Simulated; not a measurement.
# Mn2Sr2Sn2, r2SCAN: a self-consistent calculation at fixed positions

Program: an electronic-structure code (development build), plane waves with its own PAW datasets. The cell is strained, with displaced atoms. It was generated, and needn't be a real material.

## Input

Lengths are in Å, energies in eV and positions fractional. Keys for the starting density, mixing and convergence are left out.

```yaml
crystal:
  lattice:
    - [4.532463, 0.005596, -0.002713]
    - [0.005596, 4.508086, 0.02657]
    - [-0.004516, 0.044226, 7.647538]
  atoms:
    - { symbol: Mn, position: [0.735317, 0.272142, 0.514477] }
    - { symbol: Mn, position: [0.260016, 0.751858, 0.53657] }
    - { symbol: Sr, position: [0.186023, 0.279641, 0.205886] }
    - { symbol: Sr, position: [0.785484, 0.707361, 0.832204] }
    - { symbol: Sn, position: [0.221804, 0.233818, 0.707741] }
    - { symbol: Sn, position: [0.765211, 0.762305, 0.267269] }
kpoints:
  mp_grid: { grid: [4, 4, 3], shift: [0.0, 0.5, 0.0] }
magnetization:
  spin_polarized: false
scf:
  occupations: { method: fermi_dirac }
  lower_state_search: "off"
hamiltonian:
  pseudopotentials: { kind: paw }
  xc: r2scan
basis:
  ecutwfc: 500
```

## Result

- Free energy: -26992.6142 eV per cell, -4498.7690 eV per atom (its zero depends on the PAW datasets)
- Energy extrapolated to zero smearing: -26992.4395 eV per cell
- Valence electrons: 78
- k-points at the start of the run: 24
- Spin: not polarised

Electrons near each atom are the smooth valence density's integral over a sphere (radii in Å: Mn 1.40, Sr 1.40, Sn 1.40). The spheres may overlap, only waves up to 11 Å⁻¹ are summed, and the values aren't ionic charges.

| Atom | Electrons |
|---|---|
| Mn 1 | 14.21 |
| Mn 2 | 14.24 |
| Sr 3 | 8.11 |
| Sr 4 | 8.09 |
| Sn 5 | 12.51 |
| Sn 6 | 12.37 |

Long-wave Fourier components of the smooth valence density, as its integral over the cell times exp(-iG·r), in electrons:

| h k l | d, Å | Re | Im |
|---|---|---|---|
| 0 0 1 | 7.647 | -26.0 | 3.31 |
| 1 0 0 | 4.532 | 5.14 | 0.48 |
| 0 1 0 | 4.508 | -2.69 | 0.05 |
| 0 1 1 | 3.903 | 7.18 | 2.71 |
| 1 0 -1 | 3.901 | -8.03 | 3.27 |
| 1 0 1 | 3.897 | 13.1 | 2.00 |
| 0 1 -1 | 3.864 | -6.93 | 3.14 |
| 0 0 2 | 3.824 | -4.13 | -8.30 |
| 1 1 0 | 3.200 | -5.10 | -3.49 |
| 1 -1 0 | 3.192 | 4.47 | -1.04 |
| 1 1 1 | 2.960 | -17.9 | 5.32 |
| 1 -1 -1 | 2.955 | 16.5 | 4.97 |
| 1 1 -1 | 2.944 | -23.8 | -2.67 |
| 1 -1 1 | 2.936 | 23.6 | -2.31 |

This state isn't known to be the ground state.
